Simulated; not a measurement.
# Mn4Se3H, a composed functional: a self-consistent calculation at fixed positions

Program: an electronic-structure code (development build), plane waves with its own PAW datasets. The cell is a crystal's, with a point defect. It was generated, and needn't be a real material.

## Input

Lengths are in Å, energies in eV and positions fractional. Keys for the starting density, mixing and convergence are left out.

```yaml
crystal:
  lattice:
    - [-2.788536, 5.466255, 2.732005]
    - [2.761782, -2.752548, 5.476096]
    - [2.72118, 2.701949, -0.004998]
  atoms:
    - { symbol: Mn, position: [0.991428, 0.010428, 0.997652] }
    - { symbol: Mn, position: [0.009305, 0.503648, 0.48799] }
    - { symbol: Mn, position: [0.499907, 0.755365, 0.739089] }
    - { symbol: Mn, position: [0.492309, 0.250011, 0.244648] }
    - { symbol: Se, position: [0.121233, 0.180686, 0.4289] }
    - { symbol: Se, position: [0.128855, 0.686833, 0.935531] }
    - { symbol: Se, position: [0.620747, 0.95451, 0.193922] }
    - { symbol: H, position: [0.633539, 0.435448, 0.696188] }
kpoints:
  mp_grid: { grid: [3, 3, 5], shift: [0.0, 0.0, 0.0] }
magnetization:
  spin_polarized: false
scf:
  occupations: { method: tetrahedron }
  lower_state_search: "off"
hamiltonian:
  pseudopotentials: { kind: paw }
  xc: { exchange: b88, correlation: pbe }
basis:
  ecutwfc: 420
```

## Result

- Free energy: -32072.8963 eV per cell, -4009.1120 eV per atom (its zero depends on the PAW datasets)
- Valence electrons: 109
- k-points at the start of the run: 23
- Spin: not polarised

Electrons near each atom are the smooth valence density's integral over a sphere (radii in Å: Mn 1.40, Se 1.40, H 0.66). The spheres may overlap, only waves up to 11 Å⁻¹ are summed, and the values aren't ionic charges.

| Atom | Electrons |
|---|---|
| Mn 1 | 14.63 |
| Mn 2 | 14.39 |
| Mn 3 | 14.35 |
| Mn 4 | 14.20 |
| Se 5 | 15.35 |
| Se 6 | 15.29 |
| Se 7 | 15.34 |
| H 8 | 0.53 |

Long-wave Fourier components of the smooth valence density, as its integral over the cell times exp(-iG·r), in electrons:

| h k l | d, Å | Re | Im |
|---|---|---|---|
| 0 1 0 | 6.612 | 14.1 | 3.39 |
| 1 0 0 | 6.346 | 9.34 | -10.6 |
| 1 -1 0 | 5.056 | -6.60 | 13.2 |
| 1 1 0 | 4.215 | -10.7 | 6.01 |
| 0 0 1 | 3.678 | 3.81 | -11.9 |
| 1 0 1 | 3.663 | 3.90 | 10.1 |
| 0 2 0 | 3.306 | -5.36 | -11.5 |
| 0 1 1 | 3.289 | -9.76 | 4.80 |
| 1 -1 1 | 3.277 | -8.12 | -7.23 |
| 1 -2 0 | 3.176 | 41.1 | 37.2 |
| 2 0 0 | 3.173 | 43.1 | -33.5 |
| 0 1 -1 | 3.145 | 43.4 | 30.9 |
| 1 1 1 | 3.137 | 42.7 | 35.3 |
| 2 -1 0 | 3.086 | -2.61 | -6.75 |

This state isn't known to be the ground state.
